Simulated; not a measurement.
# BeGe2Te4, r2SCAN: a self-consistent calculation at fixed positions

Program: an electronic-structure code (development build), plane waves with its own PAW datasets. The cell is a known structure type with other elements put in, at an estimated volume. It was generated, and needn't be a real material.

## Input

Lengths are in Å, energies in eV and positions fractional. Keys for the starting density, mixing and convergence are left out.

```yaml
crystal:
  lattice:
    - [0.0, 5.825467, 0.0]
    - [5.825467, 0.0, 0.0]
    - [2.912734, 2.912734, -5.821242]
  atoms:
    - { symbol: Be, position: [0.0, 0.0, 0.0] }
    - { symbol: Ge, position: [0.5, 0.5, 0.0] }
    - { symbol: Ge, position: [0.75, 0.25, 0.5] }
    - { symbol: Te, position: [0.37, 0.39, 0.74] }
    - { symbol: Te, position: [0.61, 0.11, 0.26] }
    - { symbol: Te, position: [0.89, 0.87, 0.74] }
    - { symbol: Te, position: [0.13, 0.63, 0.26] }
kpoints:
  mp_grid: { grid: [4, 4, 3], shift: [0.0, 0.0, 0.5] }
magnetization:
  spin_polarized: false
scf:
  occupations: { method: cold, width: 0.0601 }
  lower_state_search: "off"
hamiltonian:
  pseudopotentials: { kind: paw }
  xc: r2scan
basis:
  ecutwfc: 500
```

## Result

- Free energy: -36677.3209 eV per cell, -5239.6173 eV per atom (its zero depends on the PAW datasets)
- Energy extrapolated to zero smearing: -36677.3198 eV per cell
- Valence electrons: 94
- k-points at the start of the run: 26
- Spin: not polarised

Electrons near each atom are the smooth valence density's integral over a sphere (radii in Å: Be 1.31, Ge 1.40, Te 1.40). The spheres may overlap, only waves up to 11 Å⁻¹ are summed, and the values aren't ionic charges.

| Atom | Electrons |
|---|---|
| Be 1 | 1.59 |
| Ge 2 | 13.11 |
| Ge 3 | 13.10 |
| Te 4 | 14.23 |
| Te 5 | 14.23 |
| Te 6 | 14.22 |
| Te 7 | 14.22 |

Long-wave Fourier components of the smooth valence density, as its integral over the cell times exp(-iG·r), in electrons:

| h k l | d, Å | Re | Im |
|---|---|---|---|
| 0 0 1 | 5.821 | -2.06 | 0.00 |
| 0 1 0 | 5.210 | -10.8 | -9.58 |
| 0 1 1 | 5.210 | -10.8 | 9.57 |
| 1 0 0 | 5.210 | -10.8 | 9.57 |
| 1 0 1 | 5.210 | -10.8 | -9.57 |
| 1 1 1 | 4.119 | 0.67 | 0.00 |
| 1 -1 0 | 4.119 | 0.67 | 0.00 |
| 1 1 0 | 3.362 | 21.1 | 41.0 |
| 1 -1 1 | 3.362 | 21.1 | 41.0 |
| 1 -1 -1 | 3.362 | 21.2 | -41.0 |
| 1 1 2 | 3.362 | 21.1 | -41.0 |
| 0 1 -1 | 3.230 | -9.42 | 11.5 |
| 1 0 -1 | 3.230 | -9.42 | -11.5 |
| 0 1 2 | 3.230 | -9.41 | -11.5 |

This state isn't known to be the ground state.
